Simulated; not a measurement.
# Ga4Ho2Er, a composed functional: a self-consistent calculation at fixed positions

Program: an electronic-structure code (development build), plane waves with its own PAW datasets. The cell is a known structure type with other elements put in, at an estimated volume. It was generated, and needn't be a real material.

## Input

Lengths are in Å, energies in eV and positions fractional. Keys for the starting density, mixing and convergence are left out.

```yaml
crystal:
  lattice:
    - [0.0, 0.0, 5.865535]
    - [3.595455, -3.595455, 2.932768]
    - [3.595455, 3.595455, -2.932768]
  atoms:
    - { symbol: Ga, position: [0.3, 0.0, 0.6] }
    - { symbol: Ga, position: [0.3, 0.4, 0.0] }
    - { symbol: Ga, position: [0.7, 0.0, 0.4] }
    - { symbol: Ga, position: [0.7, 0.6, 0.0] }
    - { symbol: Ho, position: [0.75, 0.5, 0.5] }
    - { symbol: Ho, position: [0.25, 0.5, 0.5] }
    - { symbol: Er, position: [0.0, 0.0, 0.0] }
kpoints:
  mp_grid: { grid: [4, 4, 4], shift: [0.0, 0.0, 0.0] }
magnetization:
  spin_polarized: false
scf:
  occupations: { method: fermi_dirac, width: 0.0315 }
  lower_state_search: "off"
hamiltonian:
  pseudopotentials: { kind: paw }
  xc: { exchange: { slater: 0.33, pbe: 0.67 }, correlation: lyp }
basis:
  ecutwfc: 420
```

## Result

- Free energy: -49384.7508 eV per cell, -7054.9644 eV per atom (its zero depends on the PAW datasets)
- Energy extrapolated to zero smearing: -49384.5956 eV per cell
- Valence electrons: 116
- k-points at the start of the run: 13
- Spin: not polarised

Electrons near each atom are the smooth valence density's integral over a sphere (radii in Å: Ga 1.40, Ho 1.40, Er 1.40). The spheres may overlap, only waves up to 11 Å⁻¹ are summed, and the values aren't ionic charges.

| Atom | Electrons |
|---|---|
| Ga 1 | 12.05 |
| Ga 2 | 12.05 |
| Ga 3 | 12.05 |
| Ga 4 | 12.05 |
| Ho 5 | 19.17 |
| Ho 6 | 19.17 |
| Er 7 | 19.95 |

Long-wave Fourier components of the smooth valence density, as its integral over the cell times exp(-iG·r), in electrons:

| h k l | d, Å | Re | Im |
|---|---|---|---|
| 0 0 1 | 5.085 | -12.4 | 0.00 |
| 0 1 0 | 5.085 | -12.4 | 0.00 |
| 1 0 -1 | 4.545 | 4.39 | 0.00 |
| 1 1 0 | 4.545 | 4.39 | 0.00 |
| 1 1 -1 | 4.545 | 4.39 | 0.00 |
| 1 0 0 | 4.545 | 4.39 | 0.00 |
| 0 1 1 | 3.595 | 14.2 | 0.00 |
| 0 1 -1 | 3.595 | 14.2 | 0.00 |
| 2 1 -1 | 2.933 | 23.8 | 0.00 |
| 1 0 1 | 2.820 | 22.8 | 0.00 |
| 1 0 -2 | 2.820 | 22.8 | 0.00 |
| 1 1 1 | 2.820 | 22.8 | 0.00 |
| 1 1 -2 | 2.820 | 22.8 | 0.00 |
| 1 2 0 | 2.820 | 22.8 | 0.00 |

This state isn't known to be the ground state.
